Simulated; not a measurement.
# AuBr, PBE: a self-consistent calculation at fixed positions

Program: an electronic-structure code (development build), plane waves with its own PAW datasets. The cell is a known structure type with other elements put in, at an estimated volume. It was generated, and needn't be a real material.

## Input

Lengths are in Å, energies in eV and positions fractional. Keys for the starting density, mixing and convergence are left out.

```yaml
crystal:
  lattice:
    - [0.0, 2.858048, 2.858048]
    - [2.858048, 0.0, 2.858048]
    - [2.858048, 2.858048, 0.0]
  atoms:
    - { symbol: Au, position: [0.0, 0.0, 0.0] }
    - { symbol: Br, position: [0.5, 0.5, 0.5] }
kpoints:
  mp_grid: { grid: [5, 5, 5], shift: [0.0, 0.0, 0.0] }
magnetization:
  spin_polarized: false
scf:
  occupations: { method: fermi_dirac }
  lower_state_search: "off"
hamiltonian:
  pseudopotentials: { kind: paw }
  xc: pbe
basis:
  ecutwfc: 420
```

## Result

- Free energy: -15932.0721 eV per cell, -7966.0361 eV per atom (its zero depends on the PAW datasets)
- Energy extrapolated to zero smearing: -15932.0560 eV per cell
- Valence electrons: 26
- k-points at the start of the run: 10
- Spin: not polarised

Electrons near each atom are the smooth valence density's integral over a sphere (radii in Å: Au 1.40, Br 1.40). The spheres may overlap, only waves up to 11 Å⁻¹ are summed, and the values aren't ionic charges.

| Atom | Electrons |
|---|---|
| Au 1 | 17.67 |
| Br 2 | 6.02 |

Long-wave Fourier components of the smooth valence density, as the integral over the cell of the density times exp(-iG·r), in electrons:

| h k l | d, Å | Re | Im |
|---|---|---|---|
| 0 0 1 | 3.300 | 9.39 | 0.00 |
| 0 1 0 | 3.300 | 9.39 | 0.00 |
| 1 0 0 | 3.300 | 9.39 | 0.00 |
| 1 1 1 | 3.300 | 9.39 | 0.00 |
| 0 1 1 | 2.858 | 13.8 | 0.00 |
| 1 0 1 | 2.858 | 13.8 | 0.00 |
| 1 1 0 | 2.858 | 13.8 | 0.00 |
| 0 1 -1 | 2.021 | 8.06 | 0.00 |
| 1 0 -1 | 2.021 | 8.06 | 0.00 |
| 1 1 2 | 2.021 | 8.06 | 0.00 |
| 1 2 1 | 2.021 | 8.06 | 0.00 |
| 1 -1 0 | 2.021 | 8.06 | 0.00 |
| 2 1 1 | 2.021 | 8.06 | 0.00 |
| 0 1 2 | 1.724 | 5.16 | 0.00 |

This state isn't known to be the ground state.
